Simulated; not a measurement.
# Ba2CaTeO6, PBE: a self-consistent calculation at fixed positions

Program: an electronic-structure code (development build), plane waves with its own PAW datasets. The cell is strained, with displaced atoms. It was generated, and needn't be a real material.

## Input

Lengths are in Å, energies in eV and positions fractional. Keys for the starting density, mixing and convergence are left out.

```yaml
crystal:
  lattice:
    - [0.032292, 4.060164, 4.224592]
    - [3.851687, 0.104231, 4.152653]
    - [3.942766, 4.079304, 0.013152]
  atoms:
    - { symbol: Ba, position: [0.250601, 0.23233, 0.264964] }
    - { symbol: Ba, position: [0.741909, 0.743776, 0.750753] }
    - { symbol: Ca, position: [0.986732, 0.048247, 0.942363] }
    - { symbol: Te, position: [0.488163, 0.462122, 0.507398] }
    - { symbol: O, position: [0.753299, 0.271148, 0.225751] }
    - { symbol: O, position: [0.268124, 0.795056, 0.217661] }
    - { symbol: O, position: [0.284556, 0.742695, 0.678394] }
    - { symbol: O, position: [0.742489, 0.236471, 0.713507] }
    - { symbol: O, position: [0.287741, 0.287326, 0.72472] }
    - { symbol: O, position: [0.721145, 0.774397, 0.252522] }
kpoints:
  mp_grid: { grid: [4, 4, 4], shift: [0.0, 0.0, 0.5] }
magnetization:
  spin_polarized: false
scf:
  occupations: { method: fermi_dirac }
  lower_state_search: "off"
hamiltonian:
  pseudopotentials: { kind: paw }
  xc: pbe
basis:
  ecutwfc: 420
```

## Result

- Free energy: -24102.6455 eV per cell, -2410.2645 eV per atom (its zero depends on the PAW datasets)
- Energy extrapolated to zero smearing: -24102.6455 eV per cell
- Valence electrons: 82
- k-points at the start of the run: 32
- Spin: not polarised

Electrons near each atom are the smooth valence density's integral over a sphere (radii in Å: Ba 1.40, Ca 1.40, Te 1.40, O 0.95). The spheres may overlap, only waves up to 11 Å⁻¹ are summed, and the values aren't ionic charges.

| Atom | Electrons |
|---|---|
| Ba 1 | 7.49 |
| Ba 2 | 7.46 |
| Ca 3 | 9.38 |
| Te 4 | 16.61 |
| O 5 | 5.84 |
| O 6 | 5.69 |
| O 7 | 5.90 |
| O 8 | 5.90 |
| O 9 | 6.15 |
| O 10 | 5.65 |

Long-wave Fourier components of the smooth valence density, as its integral over the cell times exp(-iG·r), in electrons:

| h k l | d, Å | Re | Im |
|---|---|---|---|
| 1 1 1 | 4.701 | -9.99 | -2.12 |
| 0 0 1 | 4.684 | -8.17 | 2.46 |
| 1 0 0 | 4.646 | -9.03 | 0.01 |
| 0 1 0 | 4.540 | -3.43 | -4.80 |
| 1 1 0 | 4.181 | 17.5 | 0.06 |
| 1 0 1 | 4.016 | 17.3 | 4.04 |
| 0 1 1 | 3.879 | 18.1 | -0.39 |
| 2 1 1 | 2.927 | 12.8 | 5.97 |
| 0 1 -1 | 2.866 | 10.5 | 1.89 |
| 1 0 -1 | 2.865 | 12.6 | 2.18 |
| 1 1 2 | 2.835 | 12.5 | -2.27 |
| 1 2 1 | 2.823 | 10.3 | 6.05 |
| 1 -1 0 | 2.747 | 10.5 | 1.79 |
| 2 1 0 | 2.511 | -2.35 | -3.75 |

This state isn't known to be the ground state.
